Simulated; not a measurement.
# Cu4Cl4As2, a composed functional: a self-consistent calculation at fixed positions

Program: an electronic-structure code (development build), plane waves with its own PAW datasets. The cell is a known structure type with other elements put in, then strained and with its atoms displaced. It was generated, and needn't be a real material.

## Input

Lengths are in Å, energies in eV and positions fractional. Keys for the starting density, mixing and convergence are left out.

```yaml
crystal:
  lattice:
    - [-4.050903, 5.169981, 0.006021]
    - [4.020372, -0.017676, 5.176255]
    - [4.026431, 5.150935, -0.022154]
  atoms:
    - { symbol: Cu, position: [0.500434, 0.997453, 0.490892] }
    - { symbol: Cu, position: [0.472565, 0.977191, 0.997452] }
    - { symbol: Cu, position: [0.981757, 0.52204, 0.487778] }
    - { symbol: Cu, position: [0.575346, 0.536855, 0.415768] }
    - { symbol: Cl, position: [0.33425, 0.617601, 0.908896] }
    - { symbol: Cl, position: [0.926324, 0.865475, 0.323453] }
    - { symbol: Cl, position: [0.680582, 0.391265, 0.078151] }
    - { symbol: Cl, position: [0.104315, 0.190592, 0.656928] }
    - { symbol: As, position: [0.633717, 0.249081, 0.605125] }
    - { symbol: As, position: [0.393525, 0.717457, 0.375072] }
kpoints:
  mp_grid: { grid: [4, 4, 4], shift: [0.5, 0.5, 0.0] }
magnetization:
  spin_polarized: false
scf:
  occupations: { method: fermi_dirac }
  lower_state_search: "off"
hamiltonian:
  pseudopotentials: { kind: paw }
  xc:
    exchange: { pbe: { weight: 1.0, kappa: 1.266, mu: 0.145 } }
    correlation: lyp
basis:
  ecutwfc: 420
```

## Result

- Free energy: -40279.5402 eV per cell, -4027.9540 eV per atom (its zero depends on the PAW datasets)
- Energy extrapolated to zero smearing: -40279.3992 eV per cell
- Valence electrons: 134
- k-points at the start of the run: 32
- Spin: not polarised

Electrons near each atom are the smooth valence density's integral over a sphere (radii in Å: Cu 1.40, Cl 1.28, As 1.40). The spheres may overlap, only waves up to 11 Å⁻¹ are summed, and the values aren't ionic charges.

| Atom | Electrons |
|---|---|
| Cu 1 | 18.93 |
| Cu 2 | 18.66 |
| Cu 3 | 18.99 |
| Cu 4 | 19.42 |
| Cl 5 | 6.11 |
| Cl 6 | 6.21 |
| Cl 7 | 6.09 |
| Cl 8 | 6.08 |
| As 9 | 15.23 |
| As 10 | 14.86 |

Long-wave Fourier components of the smooth valence density, as its integral over the cell times exp(-iG·r), in electrons:

| h k l | d, Å | Re | Im |
|---|---|---|---|
| 1 0 0 | 5.441 | -47.1 | 7.91 |
| 0 0 1 | 5.433 | -47.3 | -11.9 |
| 1 -1 0 | 5.424 | -42.5 | -4.75 |
| 0 1 1 | 5.397 | 46.4 | 7.89 |
| 0 1 0 | 5.190 | -4.84 | 7.91 |
| 1 0 1 | 5.160 | 3.88 | -4.69 |
| 1 -1 -1 | 4.039 | 4.98 | 12.9 |
| 1 -1 1 | 3.665 | 8.45 | -3.43 |
| 1 1 1 | 3.654 | -8.65 | -4.03 |
| 1 0 -1 | 3.198 | 1.08 | -17.8 |
| 2 -1 0 | 3.188 | 39.0 | 0.80 |
| 1 -2 -1 | 3.176 | -11.6 | -3.31 |
| 0 1 2 | 3.173 | -30.4 | -11.4 |
| 0 1 -1 | 3.047 | 3.63 | -9.44 |

This state isn't known to be the ground state.
